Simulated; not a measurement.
# Ag2Dy2, r2SCAN +U: a self-consistent calculation at fixed positions

Program: an electronic-structure code (development build), plane waves with its own PAW datasets. The cell matches entry 1509295 of the Crystallography Open Database, at 0.993 times its volume per atom.

## Input

Lengths are in Å, energies in eV and positions fractional. Keys for the starting density, mixing and convergence are left out.

```yaml
crystal:
  lattice:
    - [3.61494645, 0.0, 0.0]
    - [0.0, 7.2298929, 0.0]
    - [0.0, 0.0, 3.61494645]
  atoms:
    - { symbol: Ag, position: [0.0, 0.0, 0.0] }
    - { symbol: Ag, position: [0.0, 0.5, 0.0] }
    - { symbol: Dy, position: [0.5, 0.25, 0.5], spin: 5.0 }
    - { symbol: Dy, position: [0.5, 0.75, 0.5], spin: -5.0 }
kpoints:
  mp_grid: { grid: [5, 3, 5], shift: [0.0, 0.0, 0.0] }
magnetization:
  spin_polarized: true
scf:
  occupations: { method: tetrahedron }
hamiltonian:
  pseudopotentials: { kind: paw }
  xc: r2scan
  hubbard:
    projectors: all-electron-ortho-atomic
    sites: [{ species: Dy, l: f, u_eff: 6.65 }]
basis:
  ecutwfc: 500
```

## Result

- Free energy: -36444.8162 eV per cell, -9111.2040 eV per atom (its zero depends on the PAW datasets)
- Valence electrons: 78
- k-points at the start of the run: 38 (the crystal's symmetry wasn't imposed)
- Spin: collinear
- Total spin moment of the cell: about 0.0 μB

Electrons near each atom are the smooth valence density's integral over a sphere (radii in Å: Ag 1.40, Dy 1.40). The spheres may overlap, only waves up to 11 Å⁻¹ are summed, and the values aren't ionic charges. The spin moments are the program's own, from other spheres that don't overlap.

| Atom | Electrons | Spin moment, μB |
|---|---|---|
| Ag 1 | 18.20 | 0.00 |
| Ag 2 | 18.20 | 0.00 |
| Dy 3 | 17.63 | 5.14 |
| Dy 4 | 17.63 | -5.14 |

Long-wave Fourier components of the smooth valence density, as its integral over the cell times exp(-iG·r), in electrons:

| h k l | d, Å | Re | Im |
|---|---|---|---|
| 0 0 1 | 3.615 | 0.51 | 0.00 |
| 0 2 0 | 3.615 | 0.48 | 0.00 |
| 1 0 0 | 3.615 | 0.51 | 0.00 |
| 0 2 1 | 2.556 | 43.9 | 0.00 |
| 0 2 -1 | 2.556 | 43.9 | 0.00 |
| 1 0 1 | 2.556 | 43.9 | 0.00 |
| 1 0 -1 | 2.556 | 43.9 | 0.00 |
| 1 2 0 | 2.556 | 43.9 | 0.00 |
| 1 -2 0 | 2.556 | 43.9 | 0.00 |
| 1 2 1 | 2.087 | -0.61 | 0.00 |
| 1 2 -1 | 2.087 | -0.60 | 0.00 |
| 1 -2 1 | 2.087 | -0.61 | 0.00 |
| 1 -2 -1 | 2.087 | -0.60 | 0.00 |
| 0 0 2 | 1.808 | 29.1 | 0.00 |

This state isn't known to be the ground state. An open f shell has many self-consistent states, and a run often ends in a higher one.
